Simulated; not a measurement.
# SnRb2I5, PBE: a self-consistent calculation at fixed positions

Program: an electronic-structure code (development build), plane waves with its own PAW datasets. The cell is a crystal's, with a point defect. It was generated, and needn't be a real material.

## Input

Lengths are in Å, energies in eV and positions fractional. Keys for the starting density, mixing and convergence are left out.

```yaml
crystal:
  lattice:
    - [-0.026889, 5.815855, 5.820927]
    - [5.808232, -0.021946, 5.815984]
    - [5.790737, 5.793417, -0.004451]
  atoms:
    - { symbol: Sn, position: [0.011232, 0.996887, 0.005935] }
    - { symbol: Rb, position: [0.252005, 0.286051, 0.247219] }
    - { symbol: Rb, position: [0.735453, 0.755949, 0.744662] }
    - { symbol: I, position: [0.719012, 0.271427, 0.266485] }
    - { symbol: I, position: [0.253276, 0.811911, 0.209151] }
    - { symbol: I, position: [0.736638, 0.273787, 0.768196] }
    - { symbol: I, position: [0.242777, 0.241172, 0.827344] }
    - { symbol: I, position: [0.765984, 0.773523, 0.264466] }
kpoints:
  mp_grid: { grid: [3, 3, 3], shift: [0.5, 0.0, 0.0] }
magnetization:
  spin_polarized: false
scf:
  occupations: { method: gaussian, width: 0.0672 }
  lower_state_search: "off"
hamiltonian:
  pseudopotentials: { kind: paw }
  xc: pbe
total_charge: -2
basis:
  ecutwfc: 420
```

## Result

- Free energy: -50119.2082 eV per cell, -6264.9010 eV per atom (its zero depends on the PAW datasets)
- Energy extrapolated to zero smearing: -50119.2049 eV per cell
- Valence electrons: 119
- k-points at the start of the run: 14
- Spin: not polarised

Electrons near each atom are the smooth valence density's integral over a sphere (radii in Å: Sn 1.40, Rb 1.40, I 1.40). The spheres may overlap, only waves up to 11 Å⁻¹ are summed, and the values aren't ionic charges.

| Atom | Electrons |
|---|---|
| Sn 1 | 12.42 |
| Rb 2 | 7.45 |
| Rb 3 | 7.45 |
| I 4 | 15.17 |
| I 5 | 15.26 |
| I 6 | 15.18 |
| I 7 | 15.22 |
| I 8 | 15.22 |

Long-wave Fourier components of the smooth valence density, as its integral over the cell times exp(-iG·r), in electrons:

| h k l | d, Å | Re | Im |
|---|---|---|---|
| 1 0 0 | 6.737 | 9.12 | 13.9 |
| 0 1 0 | 6.729 | 15.4 | -15.8 |
| 0 0 1 | 6.702 | 21.8 | -16.8 |
| 1 1 1 | 6.696 | 13.5 | -16.1 |
| 1 1 0 | 5.821 | 12.2 | -3.12 |
| 1 0 1 | 5.816 | 11.5 | -12.8 |
| 0 1 1 | 5.813 | 40.1 | -10.6 |
| 1 -1 0 | 4.127 | 10.3 | -10.2 |
| 1 0 -1 | 4.116 | 10.2 | -11.3 |
| 2 1 1 | 4.114 | -14.9 | 13.1 |
| 0 1 -1 | 4.114 | -12.4 | 0.61 |
| 1 2 1 | 4.110 | 7.95 | -1.06 |
| 1 1 2 | 4.096 | 3.48 | -12.3 |
| 2 0 1 | 3.515 | 4.03 | 9.58 |

This state isn't known to be the ground state.
